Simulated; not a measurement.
# Mn2Cu4Ge2S8, a composed functional +U: a self-consistent calculation at fixed positions

Program: an electronic-structure code (development build), plane waves with its own PAW datasets. The cell is a known structure type with other elements put in, then strained and with its atoms displaced. It was generated, and needn't be a real material.

## Input

Lengths are in Å, energies in eV and positions fractional. Keys for the starting density, mixing and convergence are left out.

```yaml
crystal:
  lattice:
    - [7.592027, 0.004111, 0.010818]
    - [0.003506, 6.469093, -0.005229]
    - [0.008816, -0.004996, 6.181569]
  atoms:
    - { symbol: Mn, position: [0.009463, 0.66484, 0.469596] }
    - { symbol: Mn, position: [0.481919, 0.364938, 0.028925] }
    - { symbol: Cu, position: [0.235089, 0.180883, 0.482109] }
    - { symbol: Cu, position: [0.245101, 0.797844, 0.007797] }
    - { symbol: Cu, position: [0.756657, 0.173755, 0.508416] }
    - { symbol: Cu, position: [0.744867, 0.829968, 0.01448] }
    - { symbol: Ge, position: [0.9833, 0.293678, 0.984529] }
    - { symbol: Ge, position: [0.484457, 0.648767, 0.495632] }
    - { symbol: S, position: [0.239843, 0.170487, 0.107613] }
    - { symbol: S, position: [0.267133, 0.859079, 0.625073] }
    - { symbol: S, position: [0.783618, 0.16566, 0.121846] }
    - { symbol: S, position: [0.743219, 0.839219, 0.64333] }
    - { symbol: S, position: [0.980934, 0.319517, 0.677642] }
    - { symbol: S, position: [0.524394, 0.70596, 0.141961] }
    - { symbol: S, position: [0.990773, 0.634773, 0.114104] }
    - { symbol: S, position: [0.486435, 0.331268, 0.63095] }
kpoints:
  mp_grid: { grid: [3, 3, 3], shift: [0.0, 0.5, 0.5] }
magnetization:
  spin_polarized: false
scf:
  occupations: { method: fermi_dirac, width: 0.0114 }
  lower_state_search: "off"
hamiltonian:
  pseudopotentials: { kind: paw }
  xc: { exchange: r2scan, correlation: pbe }
  hubbard:
    projectors: atomic
    sites:
      - { species: Cu, l: d, u_eff: 2.95 }
      - { species: Mn, l: d, u_eff: 4.49 }
basis:
  ecutwfc: 500
```

## Result

- Free energy: -50175.3611 eV per cell, -3135.9601 eV per atom (its zero depends on the PAW datasets)
- Energy extrapolated to zero smearing: -50175.3586 eV per cell
- Valence electrons: 182
- k-points at the start of the run: 14
- Spin: not polarised

Electrons near each atom are the smooth valence density's integral over a sphere (radii in Å: Mn 1.40, Cu 1.40, Ge 1.40, S 1.32). The spheres may overlap, only waves up to 11 Å⁻¹ are summed, and the values aren't ionic charges.

| Atom | Electrons |
|---|---|
| Mn 1 | 14.17 |
| Mn 2 | 14.24 |
| Cu 3 | 18.67 |
| Cu 4 | 18.57 |
| Cu 5 | 18.69 |
| Cu 6 | 19.07 |
| Ge 7 | 14.18 |
| Ge 8 | 13.14 |
| S 9 | 5.53 |
| S 10 | 5.44 |
| S 11 | 5.81 |
| S 12 | 5.37 |
| S 13 | 5.88 |
| S 14 | 5.73 |
| S 15 | 5.56 |
| S 16 | 5.46 |

Eigenvalues of the Hubbard occupation matrices (for one spin):

- Mn 1 3d: 0.10 0.14 0.74 0.98 0.99
- Mn 2 3d: 0.08 0.14 0.81 0.98 0.98
- Cu 3 3d: 0.98 0.98 0.99 0.99 0.99
- Cu 4 3d: 0.97 0.98 0.99 0.99 0.99
- Cu 5 3d: 0.97 0.98 0.99 0.99 0.99
- Cu 6 3d: 0.97 0.98 0.98 0.99 0.99

Long-wave Fourier components of the smooth valence density, as its integral over the cell times exp(-iG·r), in electrons:

| h k l | d, Å | Re | Im |
|---|---|---|---|
| 1 0 0 | 7.592 | 3.19 | -1.00 |
| 0 1 0 | 6.469 | 4.25 | -0.83 |
| 0 0 1 | 6.181 | 2.17 | -5.70 |
| 1 1 0 | 4.927 | 6.75 | -0.05 |
| 1 -1 0 | 4.921 | 3.77 | 9.60 |
| 1 0 1 | 4.800 | -3.31 | 3.12 |
| 1 0 -1 | 4.787 | 1.25 | 0.98 |
| 0 1 -1 | 4.473 | -5.01 | 17.9 |
| 0 1 1 | 4.466 | 3.51 | 21.2 |
| 1 -1 1 | 3.856 | -1.27 | 0.36 |
| 1 1 1 | 3.854 | 4.62 | 2.43 |
| 1 1 -1 | 3.852 | -1.76 | -2.72 |
| 1 -1 -1 | 3.844 | 6.50 | 7.87 |
| 2 0 0 | 3.796 | -19.5 | 4.31 |

This state isn't known to be the ground state.
